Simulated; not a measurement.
# OAg2, LDA: a self-consistent calculation at fixed positions

Program: an electronic-structure code (development build), plane waves with its own PAW datasets. The cell matches entry 1509684 of the Crystallography Open Database, at 1.038 times its volume per atom.

## Input

Lengths are in Å, energies in eV and positions fractional. Keys for the starting density, mixing and convergence are left out.

```yaml
crystal:
  lattice:
    - [3.11093297, 0.0, 0.0]
    - [-1.55546649, 2.69414694, 0.0]
    - [0.0, 0.0, 5.00361974]
  atoms:
    - { symbol: O, position: [0.0, 0.0, 0.0] }
    - { symbol: Ag, position: [0.3333, 0.6667, 0.25] }
    - { symbol: Ag, position: [0.6667, 0.3333, 0.75] }
kpoints:
  mp_grid: { grid: [7, 7, 4], shift: [0.0, 0.0, 0.5] }
magnetization:
  spin_polarized: false
scf:
  occupations: { method: fermi_dirac, width: 0.1298 }
  lower_state_search: "off"
hamiltonian:
  pseudopotentials: { kind: paw }
  xc: lda
basis:
  ecutwfc: 420
```

## Result

- Free energy: -15468.4675 eV per cell, -5156.1558 eV per atom (its zero depends on the PAW datasets)
- Energy extrapolated to zero smearing: -15468.4214 eV per cell
- Valence electrons: 44
- k-points at the start of the run: 56
- Spin: not polarised

Electrons near each atom are the smooth valence density's integral over a sphere (radii in Å: O 0.95, Ag 1.40). The spheres may overlap, only waves up to 11 Å⁻¹ are summed, and the values aren't ionic charges.

| Atom | Electrons |
|---|---|
| O 1 | 5.61 |
| Ag 2 | 18.13 |
| Ag 3 | 18.13 |

Long-wave Fourier components of the smooth valence density, as its integral over the cell times exp(-iG·r), in electrons:

| h k l | d, Å | Re | Im |
|---|---|---|---|
| 0 0 1 | 5.004 | 5.32 | 0.00 |
| 1 -1 0 | 2.694 | -7.52 | 0.00 |
| 0 1 0 | 2.694 | -7.52 | 0.00 |
| 1 0 0 | 2.694 | -7.52 | 0.00 |
| 0 0 2 | 2.502 | -17.8 | 0.00 |
| 1 -1 1 | 2.372 | 21.4 | 0.00 |
| 1 -1 -1 | 2.372 | -14.1 | 0.00 |
| 0 1 1 | 2.372 | 21.4 | 0.00 |
| 0 1 -1 | 2.372 | -14.1 | 0.00 |
| 1 0 1 | 2.372 | -14.1 | 0.00 |
| 1 0 -1 | 2.372 | 21.4 | 0.00 |
| 1 -1 2 | 1.833 | 10.0 | 0.00 |
| 1 -1 -2 | 1.833 | 9.97 | 0.00 |
| 0 1 2 | 1.833 | 9.99 | 0.00 |

This state isn't known to be the ground state.
